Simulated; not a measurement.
# CaBPd3, a composed functional: a self-consistent calculation at fixed positions

Program: an electronic-structure code (development build), plane waves with its own PAW datasets. The cell is a known structure type with other elements put in, then strained and with its atoms displaced. It was generated, and needn't be a real material.

## Input

Lengths are in Å, energies in eV and positions fractional. Keys for the starting density, mixing and convergence are left out.

```yaml
crystal:
  lattice:
    - [4.050257, 0.038833, 0.058781]
    - [0.038833, 4.084141, 0.092721]
    - [0.058781, 0.092721, 4.112953]
  atoms:
    - { symbol: Ca, position: [0.978868, 0.964048, 0.977787] }
    - { symbol: B, position: [0.492517, 0.518215, 0.540769] }
    - { symbol: Pd, position: [0.990766, 0.500007, 0.515417] }
    - { symbol: Pd, position: [0.495058, 0.0074, 0.509625] }
    - { symbol: Pd, position: [0.48943, 0.533659, 0.009686] }
kpoints:
  mp_grid: { grid: [5, 5, 5], shift: [0.5, 0.0, 0.5] }
magnetization:
  spin_polarized: false
scf:
  occupations: { method: fermi_dirac }
  lower_state_search: "off"
hamiltonian:
  pseudopotentials: { kind: paw }
  xc: { exchange: r2scan, correlation: pbe }
basis:
  ecutwfc: 500
```

## Result

- Free energy: -22935.7629 eV per cell, -4587.1526 eV per atom (its zero depends on the PAW datasets)
- Energy extrapolated to zero smearing: -22935.7177 eV per cell
- Valence electrons: 67
- k-points at the start of the run: 63
- Spin: not polarised

Electrons near each atom are the smooth valence density's integral over a sphere (radii in Å: Ca 1.40, B 1.15, Pd 1.40). The spheres may overlap, only waves up to 11 Å⁻¹ are summed, and the values aren't ionic charges.

| Atom | Electrons |
|---|---|
| Ca 1 | 8.78 |
| B 2 | 3.67 |
| Pd 3 | 17.78 |
| Pd 4 | 17.76 |
| Pd 5 | 17.78 |

Long-wave Fourier components of the smooth valence density, as its integral over the cell times exp(-iG·r), in electrons:

| h k l | d, Å | Re | Im |
|---|---|---|---|
| 0 0 1 | 4.109 | -9.00 | 2.87 |
| 0 1 0 | 4.080 | -8.90 | 4.13 |
| 1 0 0 | 4.048 | -9.05 | 0.28 |
| 0 1 1 | 2.962 | -4.71 | 4.71 |
| 1 0 1 | 2.925 | -4.88 | 1.22 |
| 1 1 0 | 2.900 | -5.07 | -0.31 |
| 1 -1 0 | 2.848 | -5.00 | 1.26 |
| 1 0 -1 | 2.844 | -4.46 | -1.76 |
| 0 1 -1 | 2.832 | -4.53 | 3.25 |
| 1 1 1 | 2.430 | 31.5 | -0.55 |
| 1 -1 -1 | 2.353 | 30.4 | 4.37 |
| 1 -1 1 | 2.328 | 30.6 | 2.05 |
| 1 1 -1 | 2.313 | 30.3 | 1.81 |
| 0 0 2 | 2.054 | 26.9 | -2.60 |

This state isn't known to be the ground state.
